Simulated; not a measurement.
# F6TlRb3, r2SCAN: a self-consistent calculation at fixed positions

Program: an electronic-structure code (development build), plane waves with its own PAW datasets. The cell is a known structure type with other elements put in, at an estimated volume. It was generated, and needn't be a real material.

## Input

Lengths are in Å, energies in eV and positions fractional. Keys for the starting density, mixing and convergence are left out.

```yaml
crystal:
  lattice:
    - [0.0, 6.772004, 0.0]
    - [6.772004, 0.0, 0.0]
    - [3.386002, 3.386002, -4.807225]
  atoms:
    - { symbol: F, position: [0.0, 0.29, 0.0] }
    - { symbol: F, position: [0.29, 0.0, 0.0] }
    - { symbol: F, position: [0.0, 0.71, 0.0] }
    - { symbol: F, position: [0.71, 0.0, 0.0] }
    - { symbol: Tl, position: [0.0, 0.0, 0.0] }
    - { symbol: F, position: [0.21, 0.21, 0.58] }
    - { symbol: F, position: [0.79, 0.79, 0.42] }
    - { symbol: Rb, position: [0.5, 0.5, 0.0] }
    - { symbol: Rb, position: [0.75, 0.25, 0.5] }
    - { symbol: Rb, position: [0.25, 0.75, 0.5] }
kpoints:
  mp_grid: { grid: [3, 3, 4], shift: [0.0, 0.0, 0.0] }
magnetization:
  spin_polarized: false
scf:
  occupations: { method: cold, width: 0.051 }
  lower_state_search: "off"
hamiltonian:
  pseudopotentials: { kind: paw }
  xc: r2scan
basis:
  ecutwfc: 500
```

## Result

- Free energy: -26157.1998 eV per cell, -2615.7200 eV per atom (its zero depends on the PAW datasets)
- Energy extrapolated to zero smearing: -26157.1998 eV per cell
- Valence electrons: 82
- k-points at the start of the run: 14
- Spin: not polarised

Electrons near each atom are the smooth valence density's integral over a sphere (radii in Å: F 0.96, Tl 1.40, Rb 1.40). The spheres may overlap, only waves up to 11 Å⁻¹ are summed, and the values aren't ionic charges.

| Atom | Electrons |
|---|---|
| F 1 | 6.79 |
| F 2 | 6.79 |
| F 3 | 6.79 |
| F 4 | 6.79 |
| Tl 5 | 12.16 |
| F 6 | 6.76 |
| F 7 | 6.76 |
| Rb 8 | 7.43 |
| Rb 9 | 7.45 |
| Rb 10 | 7.45 |

Long-wave Fourier components of the smooth valence density, as its integral over the cell times exp(-iG·r), in electrons:

| h k l | d, Å | Re | Im |
|---|---|---|---|
| 0 1 0 | 5.537 | 16.9 | 0.00 |
| 1 0 0 | 5.537 | 16.9 | 0.00 |
| 0 1 1 | 5.537 | 16.9 | 0.00 |
| 1 0 1 | 5.537 | 16.9 | 0.00 |
| 0 0 1 | 4.807 | 18.1 | 0.00 |
| 1 1 1 | 4.788 | 9.79 | 0.00 |
| 1 -1 0 | 4.788 | 9.79 | 0.00 |
| 1 1 0 | 3.393 | 5.83 | 0.00 |
| 1 1 2 | 3.393 | 5.83 | 0.00 |
| 1 -1 1 | 3.393 | 5.83 | 0.00 |
| 1 -1 -1 | 3.393 | 5.83 | 0.00 |
| 0 2 1 | 3.386 | 35.5 | 0.00 |
| 2 0 1 | 3.386 | 35.5 | 0.00 |
| 0 1 2 | 2.897 | 3.40 | 0.00 |

This state isn't known to be the ground state.
